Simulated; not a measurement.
# KAlGeH, r2SCAN0: a self-consistent calculation at fixed positions

Program: an electronic-structure code (development build), plane waves with its own PAW datasets. The cell is a known structure type with other elements put in, at an estimated volume. It was generated, and needn't be a real material.

## Input

Lengths are in Å, energies in eV and positions fractional. Keys for the starting density, mixing and convergence are left out.

```yaml
crystal:
  lattice:
    - [2.1942, 3.800464, 0.0]
    - [-2.1942, 3.800464, 0.0]
    - [0.0, 0.0, 5.268354]
  atoms:
    - { symbol: K, position: [0.0, 0.0, 0.0] }
    - { symbol: Al, position: [0.66667, 0.66666, 0.5395] }
    - { symbol: Ge, position: [0.33333, 0.33334, 0.4551] }
    - { symbol: H, position: [0.66667, 0.66666, 0.8703] }
kpoints:
  mp_grid: { grid: [3, 3, 2], shift: [0, 0, 0] }
magnetization:
  spin_polarized: false
scf:
  occupations: { method: fermi_dirac }
hamiltonian:
  pseudopotentials: { kind: paw }
  xc: r2scan0
basis:
  ecutwfc: 500
```

## Result

The hybrid ran on the mesh above. Its free energy and density were then corrected to a 5×5×4 mesh, by adding the change that an r2SCAN run showed between the two meshes.

- Free energy: -6400.6044 eV per cell, -1600.1511 eV per atom (its zero depends on the PAW datasets)
- Valence electrons: 27
- k-points at the start of the run: 6
- Spin: not polarised

Electrons near each atom are the smooth valence density's integral over a sphere (radii in Å: K 1.40, Al 1.40, Ge 1.40, H 0.66). The spheres may overlap, only waves up to 11 Å⁻¹ are summed, and the values aren't ionic charges.

| Atom | Electrons |
|---|---|
| K 1 | 7.85 |
| Al 2 | 2.12 |
| Ge 3 | 12.92 |
| H 4 | 0.66 |

Long-wave Fourier components of the smooth valence density, as its integral over the cell times exp(-iG·r), in electrons:

| h k l | d, Å | Re | Im |
|---|---|---|---|
| 0 0 1 | 5.268 | -5.72 | -2.29 |
| 0 1 0 | 3.800 | -0.38 | -7.84 |
| 1 0 0 | 3.800 | -0.38 | -7.84 |
| 1 1 0 | 3.800 | -0.38 | 7.84 |
| 0 1 1 | 3.082 | 6.91 | 9.19 |
| 0 1 -1 | 3.082 | 12.9 | 7.20 |
| 1 0 1 | 3.082 | 6.91 | 9.19 |
| 1 0 -1 | 3.082 | 12.9 | 7.20 |
| 1 1 1 | 3.082 | 12.9 | -7.20 |
| 1 1 -1 | 3.082 | 6.91 | -9.19 |
| 0 0 2 | 2.634 | 12.3 | 5.53 |
| 1 2 0 | 2.194 | 11.6 | 0.00 |
| 1 -1 0 | 2.194 | 11.6 | 0.00 |
| 2 1 0 | 2.194 | 11.6 | 0.00 |

This state isn't known to be the ground state.
